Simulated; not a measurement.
# Bi4Pr2, r2SCAN0: a self-consistent calculation at fixed positions

Program: an electronic-structure code (development build), plane waves with its own PAW datasets. The cell is a known structure type with other elements put in, at an estimated volume. It was generated, and needn't be a real material.

## Input

Lengths are in Å, energies in eV and positions fractional. Keys for the starting density, mixing and convergence are left out.

```yaml
crystal:
  lattice:
    - [4.494574, 0.0, 0.0]
    - [0.0, 4.494574, 0.0]
    - [0.0, 0.0, 9.303328]
  atoms:
    - { symbol: Bi, position: [0.0, 0.0, 0.0] }
    - { symbol: Bi, position: [0.5, 0.5, 0.0] }
    - { symbol: Bi, position: [0.5, 0.0, 0.63] }
    - { symbol: Bi, position: [0.0, 0.5, 0.37] }
    - { symbol: Pr, position: [0.5, 0.0, 0.28] }
    - { symbol: Pr, position: [0.0, 0.5, 0.72] }
kpoints:
  mp_grid: { grid: [3, 3, 1], shift: [0, 0, 0] }
magnetization:
  spin_polarized: false
scf:
  occupations: { method: fermi_dirac }
hamiltonian:
  pseudopotentials: { kind: paw }
  xc: r2scan0
basis:
  ecutwfc: 500
```

## Result

The hybrid ran on the mesh above. Its free energy and density were then corrected to a 4×4×2 mesh, by adding the change that an r2SCAN run showed between the two meshes.

- Free energy: -63529.7892 eV per cell, -10588.2982 eV per atom (its zero depends on the PAW datasets)
- Valence electrons: 86
- Spin: not polarised

Electrons near each atom are the smooth valence density's integral over a sphere (radii in Å: Bi 1.40, Pr 1.40). The spheres may overlap, only waves up to 11 Å⁻¹ are summed, and the values aren't ionic charges.

| Atom | Electrons |
|---|---|
| Bi 1 | 12.90 |
| Bi 2 | 12.90 |
| Bi 3 | 12.95 |
| Bi 4 | 12.95 |
| Pr 5 | 10.31 |
| Pr 6 | 10.31 |

Long-wave Fourier components of the smooth valence density, as the integral over the cell of the density times exp(-iG·r), in electrons:

| h k l | d, Å | Re | Im |
|---|---|---|---|
| 0 0 1 | 9.303 | 4.31 | 0.00 |
| 0 0 2 | 4.652 | 4.73 | 0.00 |
| 0 1 1 | 4.047 | 0.00 | -0.14 |
| 0 1 -1 | 4.047 | 0.00 | 0.14 |
| 1 0 1 | 4.047 | 0.00 | 0.14 |
| 1 0 -1 | 4.047 | 0.00 | -0.14 |
| 0 1 2 | 3.232 | 0.00 | -12.6 |
| 0 1 -2 | 3.232 | 0.00 | 12.6 |
| 1 0 2 | 3.232 | 0.00 | 12.6 |
| 1 0 -2 | 3.232 | 0.00 | -12.6 |
| 1 1 0 | 3.178 | -11.8 | 0.00 |
| 1 -1 0 | 3.178 | -11.7 | 0.00 |
| 0 0 3 | 3.101 | 34.9 | 0.00 |
| 1 1 1 | 3.007 | 28.8 | 0.00 |

This state isn't known to be the ground state. Spin polarisation was switched off, and a magnetic state may lie much lower.
